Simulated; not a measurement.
# Cu3S3, r2SCAN: a self-consistent calculation at fixed positions

Program: an electronic-structure code (development build), plane waves with its own PAW datasets. The cell is a known structure type with other elements put in, then strained and with its atoms displaced. It was generated, and needn't be a real material.

## Input

Lengths are in Å, energies in eV and positions fractional. Keys for the starting density, mixing and convergence are left out.

```yaml
crystal:
  lattice:
    - [3.677837, -0.033117, -0.019962]
    - [-1.867599, 3.200562, -0.03159]
    - [-0.045778, -0.110081, 8.642215]
  atoms:
    - { symbol: Cu, position: [0.362391, 0.009962, 0.338361] }
    - { symbol: Cu, position: [0.077451, 0.381849, 0.673862] }
    - { symbol: Cu, position: [0.638633, 0.69317, 0.985942] }
    - { symbol: S, position: [0.199812, 0.978086, 0.834756] }
    - { symbol: S, position: [0.016858, 0.23795, 0.154141] }
    - { symbol: S, position: [0.791863, 0.797858, 0.507893] }
kpoints:
  mp_grid: { grid: [6, 6, 2], shift: [0.0, 0.0, 0.5] }
magnetization:
  spin_polarized: false
scf:
  occupations: { method: fermi_dirac }
  lower_state_search: "off"
hamiltonian:
  pseudopotentials: { kind: paw }
  xc: r2scan
basis:
  ecutwfc: 500
```

## Result

- Free energy: -22611.5262 eV per cell, -3768.5877 eV per atom (its zero depends on the PAW datasets)
- Energy extrapolated to zero smearing: -22611.4737 eV per cell
- Valence electrons: 75
- k-points at the start of the run: 36
- Spin: not polarised

Electrons near each atom are the smooth valence density's integral over a sphere (radii in Å: Cu 1.40, S 1.32). The spheres may overlap, only waves up to 11 Å⁻¹ are summed, and the values aren't ionic charges.

| Atom | Electrons |
|---|---|
| Cu 1 | 18.25 |
| Cu 2 | 18.48 |
| Cu 3 | 18.55 |
| S 4 | 5.40 |
| S 5 | 5.26 |
| S 6 | 5.28 |

Long-wave Fourier components of the smooth valence density, as the integral over the cell of the density times exp(-iG·r), in electrons:

| h k l | d, Å | Re | Im |
|---|---|---|---|
| 0 0 1 | 8.640 | 0.57 | 2.76 |
| 0 0 2 | 4.320 | 0.02 | 3.53 |
| 1 -1 0 | 3.210 | 4.06 | 7.22 |
| 0 1 0 | 3.183 | 2.64 | 3.22 |
| 1 0 0 | 3.159 | -1.61 | -7.11 |
| 0 1 -1 | 3.012 | -11.3 | 35.0 |
| 1 -1 1 | 3.012 | 0.15 | 9.17 |
| 1 -1 -1 | 3.005 | 36.5 | 0.28 |
| 1 0 -1 | 2.989 | -6.44 | -0.99 |
| 0 1 1 | 2.962 | -2.84 | -5.28 |
| 1 0 1 | 2.946 | -11.6 | 33.2 |
| 0 0 3 | 2.880 | 34.8 | 0.29 |
| 0 1 -2 | 2.595 | 5.53 | -0.38 |
| 1 -1 2 | 2.580 | 42.9 | 0.70 |

This state isn't known to be the ground state.
